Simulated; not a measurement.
# CoGa2Se4, PBE: a self-consistent calculation at fixed positions

Program: an electronic-structure code (development build), plane waves with its own PAW datasets. The cell is a known structure type with other elements put in, at an estimated volume. It was generated, and needn't be a real material.

## Input

Lengths are in Å, energies in eV and positions fractional. Keys for the starting density, mixing and convergence are left out.

```yaml
crystal:
  lattice:
    - [3.830473, 0.0, 0.0]
    - [-1.915236, 3.31729, 0.0]
    - [0.0, 0.0, 12.638253]
  atoms:
    - { symbol: Co, position: [0.0, 0.0, 0.5] }
    - { symbol: Ga, position: [0.3333, 0.6667, 0.2092] }
    - { symbol: Ga, position: [0.6667, 0.3333, 0.7908] }
    - { symbol: Se, position: [0.3333, 0.6667, 0.8694] }
    - { symbol: Se, position: [0.6667, 0.3333, 0.1306] }
    - { symbol: Se, position: [0.3333, 0.6667, 0.3927] }
    - { symbol: Se, position: [0.6667, 0.3333, 0.6073] }
kpoints:
  mp_grid: { grid: [5, 5, 2], shift: [0.0, 0.0, 0.5] }
magnetization:
  spin_polarized: false
scf:
  occupations: { method: fermi_dirac }
  lower_state_search: "off"
hamiltonian:
  pseudopotentials: { kind: paw }
  xc: pbe
basis:
  ecutwfc: 420
```

## Result

- Free energy: -34570.9180 eV per cell, -4938.7026 eV per atom (its zero depends on the PAW datasets)
- Energy extrapolated to zero smearing: -34570.8416 eV per cell
- Valence electrons: 107
- k-points at the start of the run: 15
- Spin: not polarised

Electrons near each atom are the smooth valence density's integral over a sphere (radii in Å: Co 1.39, Ga 1.40, Se 1.40). The spheres may overlap, only waves up to 11 Å⁻¹ are summed, and the values aren't ionic charges.

| Atom | Electrons |
|---|---|
| Co 1 | 16.37 |
| Ga 2 | 12.27 |
| Ga 3 | 12.27 |
| Se 4 | 15.13 |
| Se 5 | 15.13 |
| Se 6 | 15.07 |
| Se 7 | 15.07 |

Long-wave Fourier components of the smooth valence density, as its integral over the cell times exp(-iG·r), in electrons:

| h k l | d, Å | Re | Im |
|---|---|---|---|
| 0 0 1 | 12.638 | -13.4 | 0.00 |
| 0 0 2 | 6.319 | -0.22 | 0.00 |
| 0 0 3 | 4.213 | -37.6 | 0.00 |
| 0 1 0 | 3.317 | -19.5 | 0.00 |
| 1 0 0 | 3.317 | -19.5 | 0.00 |
| 1 -1 0 | 3.317 | -19.5 | 0.00 |
| 0 1 1 | 3.209 | -0.81 | 0.00 |
| 0 1 -1 | 3.209 | -27.8 | 0.00 |
| 1 0 1 | 3.209 | -27.8 | 0.00 |
| 1 0 -1 | 3.209 | -0.81 | 0.00 |
| 1 -1 1 | 3.209 | -0.81 | 0.00 |
| 1 -1 -1 | 3.209 | -27.8 | 0.00 |
| 0 0 4 | 3.160 | -20.0 | 0.00 |
| 0 1 2 | 2.937 | -10.4 | 0.00 |

This state isn't known to be the ground state.
